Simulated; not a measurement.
# Nb2Rh2, LDA with spin-orbit coupling: a self-consistent calculation at fixed positions

Program: an electronic-structure code (development build), plane waves with its own PAW datasets. The cell is strained, with displaced atoms. It was generated, and needn't be a real material.

## Input

Lengths are in Å, energies in eV and positions fractional. Keys for the starting density, mixing and convergence are left out.

```yaml
crystal:
  lattice:
    - [4.421108, -0.000312, 0.008188]
    - [-0.000194, 2.747163, -0.002398]
    - [0.008729, -0.004099, 4.716184]
  atoms:
    - { symbol: Nb, position: [0.264207, 0.983987, 0.145966] }
    - { symbol: Nb, position: [0.723655, 0.986482, 0.820828] }
    - { symbol: Rh, position: [0.255453, 0.535569, 0.667636] }
    - { symbol: Rh, position: [0.740822, 0.471561, 0.346729] }
kpoints:
  mp_grid: { grid: [4, 7, 4], shift: [0.5, 0.0, 0.5] }
magnetization:
  noncollinear: true
  spin_orbit: true
scf:
  occupations: { method: fermi_dirac }
hamiltonian:
  pseudopotentials: { kind: paw_fr }
  xc: lda
basis:
  ecutwfc: 420
```

## Result

- Free energy: -21448.7114 eV per cell, -5362.1779 eV per atom (its zero depends on the PAW datasets)
- Energy extrapolated to zero smearing: -21448.6297 eV per cell
- Valence electrons: 60
- k-points at the start of the run: 56
- Spin: spinor wavefunctions, with every site's spin moment under 0.01 μB

Electrons near each atom are the smooth valence density's integral over a sphere (radii in Å: Nb 1.40, Rh 1.40). The spheres may overlap, only waves up to 11 Å⁻¹ are summed, and the values aren't ionic charges.

| Atom | Electrons |
|---|---|
| Nb 1 | 11.81 |
| Nb 2 | 11.89 |
| Rh 3 | 16.77 |
| Rh 4 | 16.68 |

Long-wave Fourier components of the smooth valence density, as its integral over the cell times exp(-iG·r), in electrons:

| h k l | d, Å | Re | Im |
|---|---|---|---|
| 0 0 1 | 4.716 | -4.67 | 1.74 |
| 1 0 0 | 4.421 | -3.68 | -0.10 |
| 1 0 1 | 3.231 | 6.41 | -2.61 |
| 1 0 -1 | 3.220 | -7.13 | -1.84 |
| 0 1 0 | 2.747 | -7.17 | 1.58 |
| 0 1 -1 | 2.376 | 16.8 | 0.20 |
| 0 1 1 | 2.372 | 11.0 | 0.63 |
| 0 0 2 | 2.358 | -11.6 | -0.27 |
| 1 -1 0 | 2.333 | -3.88 | -0.01 |
| 1 1 0 | 2.333 | 2.89 | -0.19 |
| 2 0 0 | 2.211 | -23.8 | -1.01 |
| 1 -1 1 | 2.094 | -18.1 | -0.25 |
| 1 1 1 | 2.092 | -20.6 | -0.94 |
| 1 1 -1 | 2.091 | 16.0 | 0.50 |

This state isn't known to be the ground state.
